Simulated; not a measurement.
# Zn6Ru2Ge3, r2SCAN: a self-consistent calculation at fixed positions

Program: an electronic-structure code (development build), plane waves with its own PAW datasets. The cell is a known structure type with other elements put in, at an estimated volume. It was generated, and needn't be a real material.

## Input

Lengths are in Å, energies in eV and positions fractional. Keys for the starting density, mixing and convergence are left out.

```yaml
crystal:
  lattice:
    - [7.254248, 0.0, 0.0]
    - [-3.627124, 6.282364, 0.0]
    - [0.0, 0.0, 3.876727]
  atoms:
    - { symbol: Zn, position: [0.1897, 0.0, 0.0] }
    - { symbol: Zn, position: [0.8103, 0.8103, 0.0] }
    - { symbol: Zn, position: [0.0, 0.1897, 0.0] }
    - { symbol: Ru, position: [0.3333, 0.6667, 0.0] }
    - { symbol: Ru, position: [0.6667, 0.3333, 0.0] }
    - { symbol: Ge, position: [0.3827, 0.0, 0.5] }
    - { symbol: Ge, position: [0.6173, 0.6173, 0.5] }
    - { symbol: Ge, position: [0.0, 0.3827, 0.5] }
    - { symbol: Zn, position: [0.7112, 0.0, 0.5] }
    - { symbol: Zn, position: [0.2888, 0.2888, 0.5] }
    - { symbol: Zn, position: [0.0, 0.7112, 0.5] }
kpoints:
  mp_grid: { grid: [3, 3, 5], shift: [0.0, 0.0, 0.5] }
magnetization:
  spin_polarized: false
scf:
  occupations: { method: fermi_dirac }
  lower_state_search: "off"
hamiltonian:
  pseudopotentials: { kind: paw }
  xc: r2scan
basis:
  ecutwfc: 500
```

## Result

- Free energy: -44638.5944 eV per cell, -4058.0540 eV per atom (its zero depends on the PAW datasets)
- Energy extrapolated to zero smearing: -44638.4515 eV per cell
- Valence electrons: 146
- k-points at the start of the run: 12
- Spin: not polarised

Electrons near each atom are the smooth valence density's integral over a sphere (radii in Å: Zn 1.40, Ru 1.40, Ge 1.40). The spheres may overlap, only waves up to 11 Å⁻¹ are summed, and the values aren't ionic charges.

| Atom | Electrons |
|---|---|
| Zn 1 | 11.72 |
| Zn 2 | 11.71 |
| Zn 3 | 11.72 |
| Ru 4 | 14.74 |
| Ru 5 | 14.74 |
| Ge 6 | 13.21 |
| Ge 7 | 13.21 |
| Ge 8 | 13.21 |
| Zn 9 | 11.44 |
| Zn 10 | 11.44 |
| Zn 11 | 11.44 |

Long-wave Fourier components of the smooth valence density, as its integral over the cell times exp(-iG·r), in electrons:

| h k l | d, Å | Re | Im |
|---|---|---|---|
| 1 0 0 | 6.282 | 4.37 | 0.00 |
| 0 1 0 | 6.282 | 4.37 | 0.00 |
| 1 -1 0 | 6.282 | 4.35 | 0.00 |
| 0 0 1 | 3.877 | -9.43 | 0.00 |
| 1 1 0 | 3.627 | -4.82 | -13.5 |
| 2 -1 0 | 3.627 | -4.82 | 13.5 |
| 1 -2 0 | 3.627 | -4.82 | -13.5 |
| 0 1 1 | 3.299 | 5.29 | 0.00 |
| 0 1 -1 | 3.299 | 5.29 | 0.00 |
| 1 0 1 | 3.299 | 5.29 | 0.00 |
| 1 0 -1 | 3.299 | 5.29 | 0.00 |
| 1 -1 1 | 3.299 | 5.27 | 0.00 |
| 1 -1 -1 | 3.299 | 5.27 | 0.00 |
| 2 0 0 | 3.141 | -8.70 | 0.00 |

This state isn't known to be the ground state.
